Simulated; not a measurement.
# Ti2O4, r2SCAN: a self-consistent calculation at fixed positions

Program: an electronic-structure code (development build), plane waves with its own PAW datasets. The cell is strained, with displaced atoms. It was generated, and needn't be a real material.

## Input

Lengths are in Å, energies in eV and positions fractional. Keys for the starting density, mixing and convergence are left out.

```yaml
crystal:
  lattice:
    - [-1.84159049, 1.88181445, 4.72630402]
    - [1.90784776, -1.91633236, 4.76635977]
    - [1.84796929, 1.92271117, -4.74002407]
  atoms:
    - { symbol: Ti, position: [0.99436652, 0.00440989, 0.9767171], spin: 1.0 }
    - { symbol: Ti, position: [0.76596765, 0.23353049, 0.50047375], spin: 1.0 }
    - { symbol: O, position: [0.18528417, 0.17108171, 0.99531568] }
    - { symbol: O, position: [0.91258277, 0.4425754, 0.4975651] }
    - { symbol: O, position: [0.58750946, 0.05563422, 0.47848536] }
    - { symbol: O, position: [0.82779814, 0.80839231, 0.00769111] }
kpoints:
  mp_grid: { grid: [5, 5, 7], shift: [0.5, 0.5, 0.5] }
magnetization:
  spin_polarized: true
scf:
  occupations: { method: gaussian, width: 0.0941 }
hamiltonian:
  pseudopotentials: { kind: paw }
  xc: r2scan
basis:
  ecutwfc: 500
```

## Result

- Free energy: -7287.4724 eV per cell, -1214.5787 eV per atom (its zero depends on the PAW datasets)
- Energy extrapolated to zero smearing: -7287.4724 eV per cell
- Valence electrons: 48
- k-points at the start of the run: 88
- Spin: collinear, with every site's spin moment under 0.01 μB

Electrons near each atom are the smooth valence density's integral over a sphere (radii in Å: Ti 1.40, O 0.95). The spheres may overlap, only waves up to 11 Å⁻¹ are summed, and the values aren't ionic charges.

| Atom | Electrons |
|---|---|
| Ti 1 | 12.77 |
| Ti 2 | 13.47 |
| O 3 | 6.02 |
| O 4 | 5.90 |
| O 5 | 6.05 |
| O 6 | 5.85 |

Long-wave Fourier components of the smooth valence density, as its integral over the cell times exp(-iG·r), in electrons:

| h k l | d, Å | Re | Im |
|---|---|---|---|
| 1 1 -1 | 4.746 | -1.21 | -1.97 |
| 0 1 -1 | 3.540 | 11.1 | 10.9 |
| 1 0 0 | 3.522 | 13.1 | 13.3 |
| 0 1 0 | 3.509 | 12.9 | -11.3 |
| 1 0 -1 | 3.475 | 10.5 | -14.5 |
| 0 0 1 | 2.677 | -0.05 | 0.24 |
| 1 -1 0 | 2.668 | 0.22 | 0.93 |
| 1 2 -2 | 2.441 | 0.12 | -1.00 |
| 1 2 -1 | 2.437 | -2.69 | -3.32 |
| 2 1 -1 | 2.424 | -1.51 | 1.21 |
| 2 1 -2 | 2.403 | -2.19 | -3.24 |
| 2 2 -2 | 2.373 | 7.84 | -1.18 |
| 0 2 -1 | 2.341 | 0.97 | -0.30 |
| 1 1 0 | 2.337 | 2.24 | -0.07 |

This state isn't known to be the ground state.
